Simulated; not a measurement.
# Ge4Ce2Ni2, PBE: a self-consistent calculation at fixed positions

Program: an electronic-structure code (development build), plane waves with its own PAW datasets. The cell matches entry 1528026 of the Crystallography Open Database, at 1.044 times its volume per atom.

## Input

Lengths are in Å, energies in eV and positions fractional. Keys for the starting density, mixing and convergence are left out.

```yaml
crystal:
  lattice:
    - [2.15022733, 8.49834848, 0.0]
    - [2.15022733, -8.49834848, 0.0]
    - [0.0, 0.0, -4.26119547]
  atoms:
    - { symbol: Ge, position: [0.4572, 0.5428, 0.75] }
    - { symbol: Ge, position: [0.5428, 0.4572, 0.25] }
    - { symbol: Ce, position: [0.1087, 0.8913, 0.75] }
    - { symbol: Ce, position: [0.8913, 0.1087, 0.25] }
    - { symbol: Ge, position: [0.7483, 0.2517, 0.75] }
    - { symbol: Ge, position: [0.2517, 0.7483, 0.25] }
    - { symbol: Ni, position: [0.3179, 0.6821, 0.75] }
    - { symbol: Ni, position: [0.6821, 0.3179, 0.25] }
kpoints:
  mp_grid: { grid: [4, 4, 4], shift: [0.0, 0.0, 0.0] }
magnetization:
  spin_polarized: true
scf:
  occupations: { method: fermi_dirac }
hamiltonian:
  pseudopotentials: { kind: paw }
  xc: pbe
basis:
  ecutwfc: 420
```

## Result

- Free energy: -42016.5171 eV per cell, -5252.0646 eV per atom (its zero depends on the PAW datasets)
- Energy extrapolated to zero smearing: -42016.3080 eV per cell
- Valence electrons: 116
- k-points at the start of the run: 21
- Spin: collinear
- Total spin moment of the cell: about 1.2 μB

Electrons near each atom are the smooth valence density's integral over a sphere (radii in Å: Ge 1.40, Ce 1.40, Ni 1.38). The spheres may overlap, only waves up to 11 Å⁻¹ are summed, and the values aren't ionic charges. The spin moments are the program's own, from other spheres that don't overlap.

| Atom | Electrons | Spin moment, μB |
|---|---|---|
| Ge 1 | 13.06 | -0.01 |
| Ge 2 | 13.06 | -0.01 |
| Ce 3 | 9.30 | 0.59 |
| Ce 4 | 9.30 | 0.59 |
| Ge 5 | 13.13 | 0.00 |
| Ge 6 | 13.13 | 0.00 |
| Ni 7 | 17.95 | -0.02 |
| Ni 8 | 17.95 | -0.02 |

Long-wave Fourier components of the smooth valence density, as its integral over the cell times exp(-iG·r), in electrons:

| h k l | d, Å | Re | Im |
|---|---|---|---|
| 1 -1 0 | 8.498 | -22.2 | 0.00 |
| 2 -2 0 | 4.249 | 16.2 | 0.00 |
| 0 1 0 | 4.169 | -23.9 | 0.00 |
| 1 0 0 | 4.169 | -23.9 | 0.00 |
| 1 -1 1 | 3.809 | -21.0 | 0.00 |
| 1 -1 -1 | 3.809 | 21.0 | 0.00 |
| 1 -2 0 | 3.425 | 8.92 | 0.00 |
| 2 -1 0 | 3.425 | 8.92 | 0.00 |
| 2 -2 1 | 3.009 | 12.7 | 0.00 |
| 2 -2 -1 | 3.009 | -12.7 | 0.00 |
| 0 1 1 | 2.980 | -16.2 | 0.00 |
| 0 1 -1 | 2.980 | 16.2 | 0.00 |
| 1 0 1 | 2.980 | 16.2 | 0.00 |
| 1 0 -1 | 2.980 | -16.2 | 0.00 |

This state isn't known to be the ground state. An open f shell has many self-consistent states, and a run often ends in a higher one.
